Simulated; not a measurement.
# S4Tl3Ta, Hartree-Fock: a self-consistent calculation at fixed positions

Program: an electronic-structure code (development build), plane waves with its own PAW datasets. The cell is strained, with displaced atoms. It was generated, and needn't be a real material.

## Input

Lengths are in Å, energies in eV and positions fractional. Keys for the starting density, mixing and convergence are left out.

```yaml
crystal:
  lattice:
    - [-3.75391, 3.78714, 3.778486]
    - [3.705707, -3.771615, 3.714758]
    - [3.774319, 3.792023, -3.762961]
  atoms:
    - { symbol: S, position: [0.348223, 0.305833, 0.335581] }
    - { symbol: S, position: [0.635143, 0.023012, 0.985301] }
    - { symbol: S, position: [0.002433, 0.013385, 0.621778] }
    - { symbol: S, position: [0.961723, 0.624531, 0.969276] }
    - { symbol: Tl, position: [0.011804, 0.506258, 0.495875] }
    - { symbol: Tl, position: [0.491972, 0.012358, 0.509423] }
    - { symbol: Tl, position: [0.49673, 0.529951, 0.993816] }
    - { symbol: Ta, position: [0.98686, 0.977244, 0.037971] }
kpoints:
  mp_grid: { grid: [2, 2, 2], shift: [0, 0, 0] }
magnetization:
  spin_polarized: false
scf:
  occupations: { method: fermi_dirac }
hamiltonian:
  pseudopotentials: { kind: paw }
  xc: hf
basis:
  ecutwfc: 420
```

## Result

The hybrid ran on the mesh above. Its free energy and density were then corrected to a 4×4×4 mesh, by adding the change that a PBE run showed between the two meshes.

- Free energy: -47294.2641 eV per cell, -5911.7830 eV per atom (its zero depends on the PAW datasets)
- Valence electrons: 76
- k-points at the start of the run: 8
- Spin: not polarised

Electrons near each atom are the smooth valence density's integral over a sphere (radii in Å: S 1.32, Tl 1.40, Ta 1.40). The spheres may overlap, only waves up to 11 Å⁻¹ are summed, and the values aren't ionic charges.

| Atom | Electrons |
|---|---|
| S 1 | 5.59 |
| S 2 | 5.46 |
| S 3 | 5.24 |
| S 4 | 5.66 |
| Tl 5 | 11.15 |
| Tl 6 | 11.19 |
| Tl 7 | 11.17 |
| Ta 8 | 11.29 |

Long-wave Fourier components of the smooth valence density, as the integral over the cell of the density times exp(-iG·r), in electrons:

| h k l | d, Å | Re | Im |
|---|---|---|---|
| 1 0 0 | 5.340 | 3.10 | 0.02 |
| 0 0 1 | 5.338 | 2.81 | -1.00 |
| 1 0 -1 | 5.328 | 2.18 | 5.80 |
| 0 1 -1 | 5.317 | 2.01 | 6.08 |
| 1 -1 0 | 5.309 | 2.77 | -1.21 |
| 0 1 0 | 5.260 | 4.28 | 0.79 |
| 1 -1 1 | 3.789 | 23.1 | -1.23 |
| 1 1 -1 | 3.746 | 23.4 | 0.99 |
| 1 -1 -1 | 3.740 | 24.4 | 4.50 |
| 0 1 -2 | 3.089 | -1.46 | 13.4 |
| 2 -1 0 | 3.087 | -0.80 | -6.71 |
| 1 0 1 | 3.084 | -3.37 | 6.58 |
| 2 0 -1 | 3.079 | -2.71 | -3.31 |
| 1 0 -2 | 3.078 | -1.21 | 9.28 |

This state isn't known to be the ground state.
